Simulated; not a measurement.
# Ag2F8Ca2, PBE: a self-consistent calculation at fixed positions

Program: an electronic-structure code (development build), plane waves with its own PAW datasets. The cell is a known structure type with other elements put in, then strained and with its atoms displaced. It was generated, and needn't be a real material.

## Input

Lengths are in Å, energies in eV and positions fractional. Keys for the starting density, mixing and convergence are left out.

```yaml
crystal:
  lattice:
    - [-0.027238, 5.38842, 0.061824]
    - [5.449153, -0.027238, -0.059342]
    - [2.77234, 2.616642, -5.527799]
  atoms:
    - { symbol: Ag, position: [0.013724, 0.028453, 0.9532] }
    - { symbol: Ag, position: [0.768928, 0.236959, 0.484964] }
    - { symbol: F, position: [0.300139, 0.355281, 0.79041] }
    - { symbol: F, position: [0.076667, 0.19107, 0.32675] }
    - { symbol: F, position: [0.942621, 0.808154, 0.819223] }
    - { symbol: F, position: [0.551646, 0.531152, 0.308946] }
    - { symbol: F, position: [0.504533, 0.899912, 0.677558] }
    - { symbol: F, position: [0.618859, 0.042912, 0.234651] }
    - { symbol: F, position: [0.836517, 0.431879, 0.673131] }
    - { symbol: F, position: [0.125243, 0.74082, 0.173114] }
    - { symbol: Ca, position: [0.565428, 0.494692, 0.006741] }
    - { symbol: Ca, position: [0.209299, 0.7431, 0.51267] }
kpoints:
  mp_grid: { grid: [4, 4, 3], shift: [0.0, 0.5, 0.5] }
magnetization:
  spin_polarized: false
scf:
  occupations: { method: fermi_dirac }
  lower_state_search: "off"
hamiltonian:
  pseudopotentials: { kind: paw }
  xc: pbe
basis:
  ecutwfc: 420
```

## Result

- Free energy: -25284.3275 eV per cell, -2107.0273 eV per atom (its zero depends on the PAW datasets)
- Energy extrapolated to zero smearing: -25284.1967 eV per cell
- Valence electrons: 114
- k-points at the start of the run: 24
- Spin: not polarised

Electrons near each atom are the smooth valence density's integral over a sphere (radii in Å: Ag 1.40, F 0.96, Ca 1.40). The spheres may overlap, only waves up to 11 Å⁻¹ are summed, and the values aren't ionic charges.

| Atom | Electrons |
|---|---|
| Ag 1 | 18.51 |
| Ag 2 | 18.96 |
| F 3 | 6.73 |
| F 4 | 6.89 |
| F 5 | 6.82 |
| F 6 | 6.74 |
| F 7 | 6.73 |
| F 8 | 6.70 |
| F 9 | 6.74 |
| F 10 | 6.71 |
| Ca 11 | 8.57 |
| Ca 12 | 8.55 |

Long-wave Fourier components of the smooth valence density, as its integral over the cell times exp(-iG·r), in electrons:

| h k l | d, Å | Re | Im |
|---|---|---|---|
| 0 0 1 | 5.527 | -3.87 | 3.20 |
| 0 1 1 | 4.929 | 5.56 | 11.6 |
| 1 0 0 | 4.887 | 12.9 | 10.9 |
| 0 1 0 | 4.845 | 8.55 | -9.22 |
| 1 0 1 | 4.800 | 10.1 | -3.99 |
| 1 -1 0 | 3.849 | 0.31 | -0.27 |
| 1 1 1 | 3.812 | 0.42 | -3.09 |
| 1 -1 -1 | 3.207 | 33.6 | -11.5 |
| 1 1 0 | 3.139 | 33.1 | -2.18 |
| 1 1 2 | 3.137 | 36.6 | 2.80 |
| 1 -1 1 | 3.113 | 39.7 | -2.53 |
| 0 1 2 | 3.083 | 16.4 | -3.31 |
| 1 0 -1 | 3.074 | 7.12 | -15.3 |
| 0 1 -1 | 3.022 | 9.71 | 9.53 |

This state isn't known to be the ground state.
